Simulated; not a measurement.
# TeAg, a composed functional: a self-consistent calculation at fixed positions

Program: an electronic-structure code (development build), plane waves with its own PAW datasets. The cell is a known structure type with other elements put in, at an estimated volume. It was generated, and needn't be a real material.

## Input

Lengths are in Å, energies in eV and positions fractional. Keys for the starting density, mixing and convergence are left out.

```yaml
crystal:
  lattice:
    - [0.0, 3.060548, 3.060548]
    - [3.060548, 0.0, 3.060548]
    - [3.060548, 3.060548, 0.0]
  atoms:
    - { symbol: Te, position: [0.5, 0.5, 0.5] }
    - { symbol: Ag, position: [0.0, 0.0, 0.0] }
kpoints:
  mp_grid: { grid: [5, 5, 5], shift: [0.0, 0.0, 0.0] }
magnetization:
  spin_polarized: false
scf:
  occupations: { method: fermi_dirac, width: 0.099 }
  lower_state_search: "off"
hamiltonian:
  pseudopotentials: { kind: paw }
  xc: { exchange: rpbe, correlation: lyp }
basis:
  ecutwfc: 420
```

## Result

- Free energy: -14580.3523 eV per cell, -7290.1762 eV per atom (its zero depends on the PAW datasets)
- Energy extrapolated to zero smearing: -14580.3367 eV per cell
- Valence electrons: 35
- k-points at the start of the run: 10
- Spin: not polarised

Electrons near each atom are the smooth valence density's integral over a sphere (radii in Å: Te 1.40, Ag 1.40). The spheres may overlap, only waves up to 11 Å⁻¹ are summed, and the values aren't ionic charges.

| Atom | Electrons |
|---|---|
| Te 1 | 14.00 |
| Ag 2 | 17.89 |

Long-wave Fourier components of the smooth valence density, as the integral over the cell of the density times exp(-iG·r), in electrons:

| h k l | d, Å | Re | Im |
|---|---|---|---|
| 0 1 0 | 3.534 | 3.34 | 0.00 |
| 1 0 0 | 3.534 | 3.34 | 0.00 |
| 0 0 1 | 3.534 | 3.34 | 0.00 |
| 1 1 1 | 3.534 | 3.34 | 0.00 |
| 0 1 1 | 3.061 | 22.3 | 0.00 |
| 1 0 1 | 3.061 | 22.3 | 0.00 |
| 1 1 0 | 3.061 | 22.3 | 0.00 |
| 1 -1 0 | 2.164 | 15.9 | 0.00 |
| 0 1 -1 | 2.164 | 15.9 | 0.00 |
| 1 0 -1 | 2.164 | 15.9 | 0.00 |
| 1 2 1 | 2.164 | 15.9 | 0.00 |
| 2 1 1 | 2.164 | 15.9 | 0.00 |
| 1 1 2 | 2.164 | 15.9 | 0.00 |
| 0 2 1 | 1.846 | 2.12 | 0.00 |

This state isn't known to be the ground state.
